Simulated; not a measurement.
# La2Zn2, HSE06: a self-consistent calculation at fixed positions

Program: an electronic-structure code (development build), plane waves with its own PAW datasets. The cell is strained, with displaced atoms. It was generated, and needn't be a real material.

## Input

Lengths are in Å, energies in eV and positions fractional. Keys for the starting density, mixing and convergence are left out.

```yaml
crystal:
  lattice:
    - [3.566323, -0.027405, -3.742237]
    - [-0.065169, 3.94436, -0.037764]
    - [3.636449, -0.102933, 3.812363]
  atoms:
    - { symbol: La, position: [0.002788, 0.051977, 0.98905] }
    - { symbol: La, position: [0.514845, 0.041231, 0.471473] }
    - { symbol: Zn, position: [0.980659, 0.551798, 0.495537] }
    - { symbol: Zn, position: [0.509078, 0.478385, 0.976326] }
kpoints:
  mp_grid: { grid: [2, 3, 2], shift: [0, 0, 0] }
magnetization:
  spin_polarized: false
scf:
  occupations: { method: fermi_dirac, width: 0.0941 }
hamiltonian:
  pseudopotentials: { kind: paw }
  xc: hse06
basis:
  ecutwfc: 420
```

## Result

The hybrid ran on the mesh above. Its free energy and density were then corrected to a 4×5×4 mesh, by adding the change that a PBE run showed between the two meshes.

- Free energy: -19148.0865 eV per cell, -4787.0216 eV per atom (its zero depends on the PAW datasets)
- Valence electrons: 46
- k-points at the start of the run: 8
- Spin: not polarised

Electrons near each atom are the smooth valence density's integral over a sphere (radii in Å: La 1.40, Zn 1.40). The spheres may overlap, only waves up to 11 Å⁻¹ are summed, and the values aren't ionic charges.

| Atom | Electrons |
|---|---|
| La 1 | 8.20 |
| La 2 | 8.21 |
| Zn 3 | 11.15 |
| Zn 4 | 11.16 |

Long-wave Fourier components of the smooth valence density, as its integral over the cell times exp(-iG·r), in electrons:

| h k l | d, Å | Re | Im |
|---|---|---|---|
| 0 0 1 | 5.260 | -0.01 | 0.45 |
| 1 0 0 | 5.163 | -0.03 | 2.44 |
| 0 1 0 | 3.942 | -7.61 | -1.61 |
| 1 0 -1 | 3.776 | -7.91 | -0.93 |
| 1 0 1 | 3.599 | -8.11 | -1.54 |
| 0 1 -1 | 3.214 | -0.48 | -2.80 |
| 1 -1 0 | 3.151 | 0.55 | -4.86 |
| 1 1 0 | 3.116 | 0.17 | 2.48 |
| 0 1 1 | 3.098 | -0.15 | -5.67 |
| 1 1 -1 | 2.753 | 21.7 | -5.40 |
| 1 -1 1 | 2.705 | 21.0 | 5.54 |
| 1 -1 -1 | 2.701 | 21.0 | 1.28 |
| 0 0 2 | 2.630 | 21.1 | 4.20 |
| 1 1 1 | 2.614 | 21.1 | -0.91 |

This state isn't known to be the ground state.
